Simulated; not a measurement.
# I3NaSi, r2SCAN0: a self-consistent calculation at fixed positions

Program: an electronic-structure code (development build), plane waves with its own PAW datasets. The cell is a known structure type with other elements put in, then strained and with its atoms displaced. It was generated, and needn't be a real material.

## Input

Lengths are in Å, energies in eV and positions fractional. Keys for the starting density, mixing and convergence are left out.

```yaml
crystal:
  lattice:
    - [3.936252, 2.261148, 3.283039]
    - [-3.96437, 2.276988, 3.305459]
    - [-0.000342, -4.556882, 3.307032]
  atoms:
    - { symbol: I, position: [0.50387, 0.996498, 0.509564] }
    - { symbol: I, position: [0.51651, 0.497614, 0.010282] }
    - { symbol: I, position: [0.997531, 0.502413, 0.507101] }
    - { symbol: Na, position: [0.985215, 0.000193, 0.003366] }
    - { symbol: Si, position: [0.549009, 0.548753, 0.547322] }
kpoints:
  mp_grid: { grid: [2, 2, 2], shift: [0, 0, 0] }
magnetization:
  spin_polarized: false
scf:
  occupations: { method: fermi_dirac }
hamiltonian:
  pseudopotentials: { kind: paw }
  xc: r2scan0
basis:
  ecutwfc: 500
```

## Result

The hybrid ran on the mesh above. Its free energy and density were then corrected to a 3×3×3 mesh, by adding the change that an r2SCAN run showed between the two meshes.

- Free energy: -24713.9022 eV per cell, -4942.7804 eV per atom (its zero depends on the PAW datasets)
- Valence electrons: 64
- k-points at the start of the run: 8
- Spin: not polarised

Electrons near each atom are the smooth valence density's integral over a sphere (radii in Å: I 1.40, Na 1.40, Si 1.40). The spheres may overlap, only waves up to 11 Å⁻¹ are summed, and the values aren't ionic charges.

| Atom | Electrons |
|---|---|
| I 1 | 15.16 |
| I 2 | 15.16 |
| I 3 | 15.18 |
| Na 4 | 8.03 |
| Si 5 | 3.18 |

Long-wave Fourier components of the smooth valence density, as its integral over the cell times exp(-iG·r), in electrons:

| h k l | d, Å | Re | Im |
|---|---|---|---|
| 0 1 0 | 5.640 | -9.19 | 1.09 |
| 0 0 1 | 5.629 | -9.17 | 1.19 |
| 1 0 0 | 5.601 | -9.11 | 3.59 |
| 0 1 1 | 4.019 | -3.73 | -0.82 |
| 1 0 1 | 4.005 | -3.62 | 0.93 |
| 1 1 0 | 3.999 | -3.80 | -1.40 |
| 1 -1 0 | 3.950 | -3.53 | -0.58 |
| 0 1 -1 | 3.950 | -3.36 | -1.50 |
| 1 0 -1 | 3.936 | -3.44 | 1.00 |
| 1 1 1 | 3.299 | 38.5 | -1.42 |
| 1 -1 1 | 3.233 | 37.6 | -2.40 |
| 1 -1 -1 | 3.233 | 37.7 | 0.82 |
| 1 1 -1 | 3.223 | 37.7 | 1.96 |
| 0 2 0 | 2.820 | 35.8 | 0.02 |

This state isn't known to be the ground state.
